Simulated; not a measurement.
# Ga4Ir2W2, PBE with spin-orbit coupling: a self-consistent calculation at fixed positions

Program: an electronic-structure code (development build), plane waves with its own PAW datasets. The cell is a known structure type with other elements put in, then strained and with its atoms displaced. It was generated, and needn't be a real material.

## Input

Lengths are in Å, energies in eV and positions fractional. Keys for the starting density, mixing and convergence are left out.

```yaml
crystal:
  lattice:
    - [3.969717, -0.004104, 0.009622]
    - [1.989714, -4.675145, 0.035511]
    - [-0.015415, 0.04157, -6.379227]
  atoms:
    - { symbol: Ga, position: [0.372361, 0.265865, 0.054446] }
    - { symbol: Ga, position: [0.637364, 0.710212, 0.548402] }
    - { symbol: Ga, position: [0.609433, 0.756149, 0.955023] }
    - { symbol: Ga, position: [0.38173, 0.267322, 0.455059] }
    - { symbol: Ir, position: [0.205152, 0.584882, 0.750846], spin: 1, spin_axis: [-0.00242, 0.00652, -0.99998] }
    - { symbol: Ir, position: [0.796477, 0.405467, 0.240133], spin: 1, spin_axis: [-0.00242, 0.00652, -0.99998] }
    - { symbol: W, position: [0.934054, 0.168012, 0.758354], spin: 1, spin_axis: [-0.00242, 0.00652, -0.99998] }
    - { symbol: W, position: [0.078915, 0.853274, 0.253651], spin: 1, spin_axis: [-0.00242, 0.00652, -0.99998] }
kpoints:
  mp_grid: { grid: [5, 4, 3], shift: [0.0, 0.5, 0.5] }
magnetization:
  noncollinear: true
  spin_orbit: true
scf:
  occupations: { method: cold, width: 0.1495 }
hamiltonian:
  pseudopotentials: { kind: paw_fr }
  xc: pbe
basis:
  ecutwfc: 420
```

## Result

- Free energy: -59883.4280 eV per cell, -7485.4285 eV per atom (its zero depends on the PAW datasets)
- Energy extrapolated to zero smearing: -59883.4264 eV per cell
- Valence electrons: 114
- k-points at the start of the run: 60
- Spin: spinor wavefunctions
- Total spin moment of the cell: about (0.0, 0.0, -0.1) μB

Electrons near each atom are the smooth valence density's integral over a sphere (radii in Å: Ga 1.40, Ir 1.40, W 1.40). The spheres may overlap, only waves up to 11 Å⁻¹ are summed, and the values aren't ionic charges. The spin moments are the program's own, under a smooth weight round each atom that overlaps its neighbours', so an atom can show some of a neighbour's spin and they needn't add up to the total.

| Atom | Electrons | Spin moment (x, y, z), μB |
|---|---|---|
| Ga 1 | 12.81 | 0.00, 0.00, 0.00 |
| Ga 2 | 12.69 | 0.00, 0.00, 0.00 |
| Ga 3 | 12.66 | 0.00, 0.00, 0.00 |
| Ga 4 | 12.62 | 0.00, 0.00, 0.00 |
| Ir 5 | 16.48 | 0.00, 0.00, 0.00 |
| Ir 6 | 16.51 | 0.00, 0.00, 0.00 |
| W 7 | 12.25 | 0.00, 0.00, -0.01 |
| W 8 | 12.24 | 0.00, 0.00, -0.01 |

Long-wave Fourier components of the smooth valence density, as its integral over the cell times exp(-iG·r), in electrons:

| h k l | d, Å | Re | Im |
|---|---|---|---|
| 0 0 1 | 6.379 | 1.22 | -0.40 |
| 0 1 0 | 4.673 | -15.9 | -1.70 |
| 0 1 -1 | 3.793 | 12.0 | 1.00 |
| 0 1 1 | 3.746 | -7.32 | -1.87 |
| 1 1 0 | 3.656 | -3.19 | -1.47 |
| 1 0 0 | 3.651 | -6.02 | -0.70 |
| 0 0 2 | 3.189 | -5.73 | -1.29 |
| 1 1 -1 | 3.185 | 2.85 | 0.33 |
| 1 0 1 | 3.170 | 5.35 | -0.08 |
| 1 0 -1 | 3.168 | -5.83 | -0.97 |
| 1 1 1 | 3.159 | -4.48 | -1.96 |
| 0 1 -2 | 2.651 | 5.97 | -1.64 |
| 0 1 2 | 2.618 | 3.99 | 3.80 |
| 1 2 0 | 2.453 | 15.8 | -0.60 |

This state isn't known to be the ground state.
